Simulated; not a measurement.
# HgSe, r2SCAN: a self-consistent calculation at fixed positions

Program: an electronic-structure code (development build), plane waves with its own PAW datasets. The cell is a known structure type with other elements put in, then strained and with its atoms displaced. It was generated, and needn't be a real material.

## Input

Lengths are in Å, energies in eV and positions fractional. Keys for the starting density, mixing and convergence are left out.

```yaml
crystal:
  lattice:
    - [0.105813, 3.155291, 2.992138]
    - [3.129634, 0.113783, 2.984169]
    - [3.198298, 3.215985, 0.045119]
  atoms:
    - { symbol: Hg, position: [0.984609, 0.992614, 0.013532] }
    - { symbol: Se, position: [0.251436, 0.239923, 0.239135] }
kpoints:
  mp_grid: { grid: [5, 5, 5], shift: [0.0, 0.5, 0.0] }
magnetization:
  spin_polarized: false
scf:
  occupations: { method: fermi_dirac }
  lower_state_search: "off"
hamiltonian:
  pseudopotentials: { kind: paw }
  xc: r2scan
basis:
  ecutwfc: 500
```

## Result

- Free energy: -19306.4098 eV per cell, -9653.2049 eV per atom (its zero depends on the PAW datasets)
- Energy extrapolated to zero smearing: -19306.4094 eV per cell
- Valence electrons: 36
- k-points at the start of the run: 63
- Spin: not polarised

Electrons near each atom are the smooth valence density's integral over a sphere (radii in Å: Hg 1.40, Se 1.40). The spheres may overlap, only waves up to 11 Å⁻¹ are summed, and the values aren't ionic charges.

| Atom | Electrons |
|---|---|
| Hg 1 | 18.60 |
| Se 2 | 15.06 |

Long-wave Fourier components of the smooth valence density, as the integral over the cell of the density times exp(-iG·r), in electrons:

| h k l | d, Å | Re | Im |
|---|---|---|---|
| 1 1 1 | 3.639 | 12.8 | 12.9 |
| 0 0 1 | 3.567 | 14.9 | -13.2 |
| 1 0 0 | 3.481 | 13.8 | -10.5 |
| 0 1 0 | 3.469 | 14.6 | -11.2 |
| 1 0 1 | 3.125 | 1.76 | -0.51 |
| 0 1 1 | 3.107 | 1.81 | -1.96 |
| 1 1 0 | 2.965 | 1.49 | 1.20 |
| 1 1 2 | 2.267 | 17.9 | 1.39 |
| 2 1 1 | 2.169 | 17.0 | 2.33 |
| 1 2 1 | 2.158 | 16.9 | 2.46 |
| 1 -1 0 | 2.144 | 17.0 | -0.15 |
| 1 0 -1 | 2.133 | 16.7 | 0.94 |
| 0 1 -1 | 2.133 | 16.8 | 1.10 |
| 2 1 2 | 1.915 | 8.56 | -6.78 |

This state isn't known to be the ground state.
